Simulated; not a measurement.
# O4Co4Rb4, PBE +U: a self-consistent calculation at fixed positions

Program: an electronic-structure code (development build), plane waves with its own PAW datasets. The cell is a known structure type with other elements put in, at an estimated volume. It was generated, and needn't be a real material.

## Input

Lengths are in Å, energies in eV and positions fractional. Keys for the starting density, mixing and convergence are left out.

```yaml
crystal:
  lattice:
    - [11.6438956, 0.0, 0.0]
    - [2.91097339, -5.05213614, 0.0]
    - [0.0, 0.0, -5.01956664]
  atoms:
    - { symbol: O, position: [0.43695, 0.2522, 0.75], spin: 0.0 }
    - { symbol: O, position: [0.93695, 0.2522, 0.75], spin: 0.0 }
    - { symbol: O, position: [0.06305, 0.7478, 0.25], spin: 0.0 }
    - { symbol: O, position: [0.56305, 0.7478, 0.25], spin: 0.0 }
    - { symbol: Co, position: [0.0, 0.0, 0.0], spin: 3.0 }
    - { symbol: Co, position: [0.5, 0.0, 0.0], spin: 3.0 }
    - { symbol: Co, position: [0.0, 0.0, 0.5], spin: -3.0 }
    - { symbol: Co, position: [0.5, 0.0, 0.5], spin: -3.0 }
    - { symbol: Rb, position: [0.16425, 0.343, 0.75], spin: 0.0 }
    - { symbol: Rb, position: [0.66425, 0.343, 0.75], spin: 0.0 }
    - { symbol: Rb, position: [0.33575, 0.657, 0.25], spin: 0.0 }
    - { symbol: Rb, position: [0.83575, 0.657, 0.25], spin: 0.0 }
kpoints:
  mp_grid: { grid: [2, 4, 4], shift: [0.5, 0.0, 0.0] }
magnetization:
  spin_polarized: true
scf:
  occupations: { method: fermi_dirac, width: 0.0592 }
hamiltonian:
  pseudopotentials: { kind: paw }
  xc: pbe
  hubbard:
    projectors: all-electron-ortho-atomic
    sites: [{ species: Co, l: d, u_eff: 4.78 }]
basis:
  ecutwfc: 420
```

## Result

- Free energy: -35836.7600 eV per cell, -2986.3967 eV per atom (its zero depends on the PAW datasets)
- Energy extrapolated to zero smearing: -35836.7600 eV per cell
- Valence electrons: 128
- k-points at the start of the run: 16
- Spin: collinear
- Total spin moment of the cell: about 0.0 μB

Electrons near each atom are the smooth valence density's integral over a sphere (radii in Å: O 0.95, Co 1.39, Rb 1.40). The spheres may overlap, only waves up to 11 Å⁻¹ are summed, and the values aren't ionic charges. The spin moments are the program's own, from other spheres that don't overlap.

| Atom | Electrons | Spin moment, μB |
|---|---|---|
| O 1 | 5.72 | 0.00 |
| O 2 | 5.72 | 0.00 |
| O 3 | 5.72 | 0.00 |
| O 4 | 5.72 | 0.00 |
| Co 5 | 17.27 | 1.73 |
| Co 6 | 17.27 | 1.73 |
| Co 7 | 17.27 | -1.73 |
| Co 8 | 17.27 | -1.73 |
| Rb 9 | 7.45 | 0.00 |
| Rb 10 | 7.45 | 0.00 |
| Rb 11 | 7.45 | 0.00 |
| Rb 12 | 7.45 | 0.00 |

Long-wave Fourier components of the smooth valence density, as its integral over the cell times exp(-iG·r), in electrons:

| h k l | d, Å | Re | Im |
|---|---|---|---|
| 0 1 0 | 5.052 | 45.4 | 0.00 |
| 2 0 0 | 5.045 | 63.7 | 0.00 |
| 2 1 0 | 5.045 | 63.7 | 0.00 |
| 0 1 1 | 3.561 | 36.6 | 0.00 |
| 0 1 -1 | 3.561 | -36.6 | 0.00 |
| 2 0 1 | 3.558 | 3.78 | 0.00 |
| 2 0 -1 | 3.558 | -3.77 | 0.00 |
| 2 1 1 | 3.558 | -3.78 | 0.00 |
| 2 1 -1 | 3.558 | 3.77 | 0.00 |
| 2 -1 0 | 2.915 | 52.5 | 0.00 |
| 2 2 0 | 2.915 | 52.5 | 0.00 |
| 4 1 0 | 2.911 | 82.5 | 0.00 |
| 0 2 0 | 2.526 | 24.8 | 0.00 |
| 4 0 0 | 2.522 | 37.7 | 0.00 |

This state isn't known to be the ground state.
